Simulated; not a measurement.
# Dy2P2, PBE: a self-consistent calculation at fixed positions

Program: an electronic-structure code (development build), plane waves with its own PAW datasets. The cell is a known structure type with other elements put in, at an estimated volume. It was generated, and needn't be a real material.

## Input

Lengths are in Å, energies in eV and positions fractional. Keys for the starting density, mixing and convergence are left out.

```yaml
crystal:
  lattice:
    - [5.60204931, 2.80102465, 2.80102465]
    - [2.80102465, 5.60204931, 2.80102465]
    - [2.80102465, 2.80102465, 5.60204931]
  atoms:
    - { symbol: Dy, position: [0.0, 0.0, 0.0], spin: 5.0 }
    - { symbol: Dy, position: [0.5, 0.5, 0.5], spin: -5.0 }
    - { symbol: P, position: [0.25, 0.25, 0.25] }
    - { symbol: P, position: [0.75, 0.75, 0.75] }
kpoints:
  mp_grid: { grid: [5, 5, 5], shift: [0.5, 0.5, 0.5] }
magnetization:
  spin_polarized: true
scf:
  occupations: { method: fermi_dirac, width: 0.078 }
hamiltonian:
  pseudopotentials: { kind: paw }
  xc: pbe
basis:
  ecutwfc: 420
```

## Result

- Free energy: -22728.0823 eV per cell, -5682.0206 eV per atom (its zero depends on the PAW datasets)
- Energy extrapolated to zero smearing: -22727.9696 eV per cell
- Valence electrons: 50
- k-points at the start of the run: 19
- Spin: collinear
- Total spin moment of the cell: about 0.0 μB

Electrons near each atom are the smooth valence density's integral over a sphere (radii in Å: Dy 1.40, P 1.39). The spheres may overlap, only waves up to 11 Å⁻¹ are summed, and the values aren't ionic charges. The spin moments are the program's own, from other spheres that don't overlap.

| Atom | Electrons | Spin moment, μB |
|---|---|---|
| Dy 1 | 17.82 | 4.80 |
| Dy 2 | 17.82 | -4.80 |
| P 3 | 4.66 | 0.00 |
| P 4 | 4.66 | 0.00 |

Long-wave Fourier components of the smooth valence density, as its integral over the cell times exp(-iG·r), in electrons:

| h k l | d, Å | Re | Im |
|---|---|---|---|
| 1 0 1 | 3.234 | 22.1 | 0.00 |
| 1 1 0 | 3.234 | 22.1 | 0.00 |
| 0 1 1 | 3.234 | 22.1 | 0.00 |
| 2 2 2 | 3.234 | 22.1 | 0.00 |
| 1 1 2 | 2.801 | 26.9 | 0.00 |
| 1 2 1 | 2.801 | 26.9 | 0.00 |
| 2 1 1 | 2.801 | 26.9 | 0.00 |
| 0 1 -1 | 1.981 | 17.4 | 0.00 |
| 1 0 -1 | 1.981 | 17.4 | 0.00 |
| 1 -1 0 | 1.981 | 17.4 | 0.00 |
| 2 3 3 | 1.981 | 17.4 | 0.00 |
| 3 2 3 | 1.981 | 17.4 | 0.00 |
| 3 3 2 | 1.981 | 17.4 | 0.00 |
| 0 0 2 | 1.689 | 13.7 | 0.00 |

This state isn't known to be the ground state. An open f shell has many self-consistent states, and a run often ends in a higher one.
